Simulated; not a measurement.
# YRh3, r2SCAN: a self-consistent calculation at fixed positions

Program: an electronic-structure code (development build), plane waves with its own PAW datasets. The cell is a known structure type with other elements put in, at an estimated volume. It was generated, and needn't be a real material.

## Input

Lengths are in Å, energies in eV and positions fractional. Keys for the starting density, mixing and convergence are left out.

```yaml
crystal:
  lattice:
    - [4.055017, 0.0, 0.0]
    - [0.0, 4.055017, 0.0]
    - [0.0, 0.0, 4.055017]
  atoms:
    - { symbol: "Y", position: [0.0, 0.0, 0.0] }
    - { symbol: Rh, position: [0.0, 0.5, 0.5] }
    - { symbol: Rh, position: [0.5, 0.0, 0.5] }
    - { symbol: Rh, position: [0.5, 0.5, 0.0] }
kpoints:
  mp_grid: { grid: [5, 5, 5], shift: [0.0, 0.0, 0.0] }
magnetization:
  spin_polarized: false
scf:
  occupations: { method: fermi_dirac }
  lower_state_search: "off"
hamiltonian:
  pseudopotentials: { kind: paw }
  xc: r2scan
basis:
  ecutwfc: 500
```

## Result

- Free energy: -23107.5817 eV per cell, -5776.8954 eV per atom (its zero depends on the PAW datasets)
- Energy extrapolated to zero smearing: -23107.5194 eV per cell
- Valence electrons: 62
- k-points at the start of the run: 10
- Spin: not polarised

Electrons near each atom are the smooth valence density's integral over a sphere (radii in Å: Y 1.40, Rh 1.40). The spheres may overlap, only waves up to 11 Å⁻¹ are summed, and the values aren't ionic charges.

| Atom | Electrons |
|---|---|
| Y 1 | 9.13 |
| Rh 2 | 16.27 |
| Rh 3 | 16.27 |
| Rh 4 | 16.27 |

Long-wave Fourier components of the smooth valence density, as the integral over the cell of the density times exp(-iG·r), in electrons:

| h k l | d, Å | Re | Im |
|---|---|---|---|
| 0 0 1 | 4.055 | -6.04 | 0.00 |
| 0 1 0 | 4.055 | -6.04 | 0.00 |
| 1 0 0 | 4.055 | -6.04 | 0.00 |
| 0 1 1 | 2.867 | -5.33 | 0.00 |
| 0 1 -1 | 2.867 | -5.33 | 0.00 |
| 1 0 1 | 2.867 | -5.33 | 0.00 |
| 1 0 -1 | 2.867 | -5.33 | 0.00 |
| 1 1 0 | 2.867 | -5.33 | 0.00 |
| 1 -1 0 | 2.867 | -5.33 | 0.00 |
| 1 1 1 | 2.341 | 28.6 | 0.00 |
| 1 1 -1 | 2.341 | 28.6 | 0.00 |
| 1 -1 1 | 2.341 | 28.6 | 0.00 |
| 1 -1 -1 | 2.341 | 28.6 | 0.00 |
| 0 0 2 | 2.027 | 23.3 | 0.00 |

This state isn't known to be the ground state.
